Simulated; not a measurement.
# S2Al2Sr, PBE with spin-orbit coupling: a self-consistent calculation at fixed positions

Program: an electronic-structure code (development build), plane waves with its own PAW datasets. The cell is a known structure type with other elements put in, then strained and with its atoms displaced. It was generated, and needn't be a real material.

## Input

Lengths are in Å, energies in eV and positions fractional. Keys for the starting density, mixing and convergence are left out.

```yaml
crystal:
  lattice:
    - [2.435694, 4.264276, 0.00512]
    - [-2.718519, 4.427565, 0.007795]
    - [-0.00279, 0.007779, 5.236003]
  atoms:
    - { symbol: S, position: [0.344065, 0.32398, 0.103805] }
    - { symbol: S, position: [0.652735, 0.662775, 0.899131] }
    - { symbol: Al, position: [0.32682, 0.341867, 0.459828] }
    - { symbol: Al, position: [0.671384, 0.65212, 0.541274] }
    - { symbol: Sr, position: [0.009592, 0.992648, 0.000731] }
kpoints:
  mp_grid: { grid: [4, 4, 4], shift: [0.0, 0.5, 0.0] }
magnetization:
  noncollinear: true
  spin_orbit: true
scf:
  occupations: { method: fermi_dirac, width: 0.036 }
hamiltonian:
  pseudopotentials: { kind: paw_fr }
  xc: pbe
basis:
  ecutwfc: 420
```

## Result

- Free energy: -6424.5076 eV per cell, -1284.9015 eV per atom (its zero depends on the PAW datasets)
- Energy extrapolated to zero smearing: -6424.5031 eV per cell
- Valence electrons: 28
- k-points at the start of the run: 32
- Spin: spinor wavefunctions, with every site's spin moment under 0.01 μB

Electrons near each atom are the smooth valence density's integral over a sphere (radii in Å: S 1.32, Al 1.40, Sr 1.40). The spheres may overlap, only waves up to 11 Å⁻¹ are summed, and the values aren't ionic charges.

| Atom | Electrons |
|---|---|
| S 1 | 5.62 |
| S 2 | 5.62 |
| Al 3 | 2.60 |
| Al 4 | 2.58 |
| Sr 5 | 8.05 |

Long-wave Fourier components of the smooth valence density, as its integral over the cell times exp(-iG·r), in electrons:

| h k l | d, Å | Re | Im |
|---|---|---|---|
| 0 0 1 | 5.236 | 11.5 | -0.09 |
| 0 1 0 | 4.557 | 0.81 | 0.11 |
| 1 1 0 | 4.339 | 1.44 | -0.32 |
| 1 0 0 | 4.307 | 0.45 | -0.45 |
| 0 1 1 | 3.441 | -0.18 | 0.03 |
| 0 1 -1 | 3.433 | 7.65 | 0.35 |
| 1 1 1 | 3.346 | 7.47 | -0.02 |
| 1 1 -1 | 3.336 | -0.24 | -0.39 |
| 1 0 1 | 3.327 | -0.59 | -0.34 |
| 1 0 -1 | 3.325 | 6.53 | -0.27 |
| 0 0 2 | 2.618 | 5.16 | -0.05 |
| 1 2 0 | 2.594 | 8.26 | 0.52 |
| 1 -1 0 | 2.573 | 8.04 | -0.52 |
| 2 1 0 | 2.455 | 7.12 | -0.03 |

This state isn't known to be the ground state.
